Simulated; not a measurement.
# HgO2Rb2, PBE: a self-consistent calculation at fixed positions

Program: an electronic-structure code (development build), plane waves with its own PAW datasets. The cell is strained, with displaced atoms. It was generated, and needn't be a real material.

## Input

Lengths are in Å, energies in eV and positions fractional. Keys for the starting density, mixing and convergence are left out.

```yaml
crystal:
  lattice:
    - [-0.097835, 4.087491, 0.008557]
    - [3.996749, -0.097835, 0.055058]
    - [1.854751, 1.98011, -7.075631]
  atoms:
    - { symbol: Hg, position: [0.982149, 0.98178, 0.990786] }
    - { symbol: O, position: [0.17401, 0.114097, 0.71375] }
    - { symbol: O, position: [0.902527, 0.834611, 0.311577] }
    - { symbol: Rb, position: [0.359121, 0.364998, 0.331013] }
    - { symbol: Rb, position: [0.623814, 0.609313, 0.666349] }
kpoints:
  mp_grid: { grid: [5, 5, 3], shift: [0.0, 0.0, 0.5] }
magnetization:
  spin_polarized: false
scf:
  occupations: { method: fermi_dirac }
  lower_state_search: "off"
hamiltonian:
  pseudopotentials: { kind: paw }
  xc: pbe
basis:
  ecutwfc: 420
```

## Result

- Free energy: -21482.2514 eV per cell, -4296.4503 eV per atom (its zero depends on the PAW datasets)
- Energy extrapolated to zero smearing: -21482.2512 eV per cell
- Valence electrons: 50
- k-points at the start of the run: 38
- Spin: not polarised

Electrons near each atom are the smooth valence density's integral over a sphere (radii in Å: Hg 1.40, O 0.95, Rb 1.40). The spheres may overlap, only waves up to 11 Å⁻¹ are summed, and the values aren't ionic charges.

| Atom | Electrons |
|---|---|
| Hg 1 | 18.65 |
| O 2 | 5.58 |
| O 3 | 5.48 |
| Rb 4 | 7.52 |
| Rb 5 | 7.54 |

Long-wave Fourier components of the smooth valence density, as the integral over the cell of the density times exp(-iG·r), in electrons:

| h k l | d, Å | Re | Im |
|---|---|---|---|
| 0 0 1 | 7.105 | 6.97 | 1.21 |
| 1 0 0 | 3.930 | 14.1 | -0.32 |
| 1 0 1 | 3.920 | 16.4 | 0.59 |
| 0 1 0 | 3.871 | 13.4 | 2.14 |
| 0 1 1 | 3.816 | 17.3 | 2.72 |
| 0 0 2 | 3.553 | 0.47 | 2.84 |
| 1 0 -1 | 3.101 | 12.9 | 2.45 |
| 0 1 -1 | 3.095 | 12.8 | -0.68 |
| 1 0 2 | 3.085 | 12.6 | 6.93 |
| 0 1 2 | 3.013 | 11.5 | 3.60 |
| 1 -1 0 | 2.926 | 28.4 | -3.69 |
| 1 1 1 | 2.788 | 26.1 | 2.91 |
| 1 -1 1 | 2.722 | 5.76 | 1.96 |
| 1 -1 -1 | 2.691 | 5.13 | 0.17 |

This state isn't known to be the ground state.
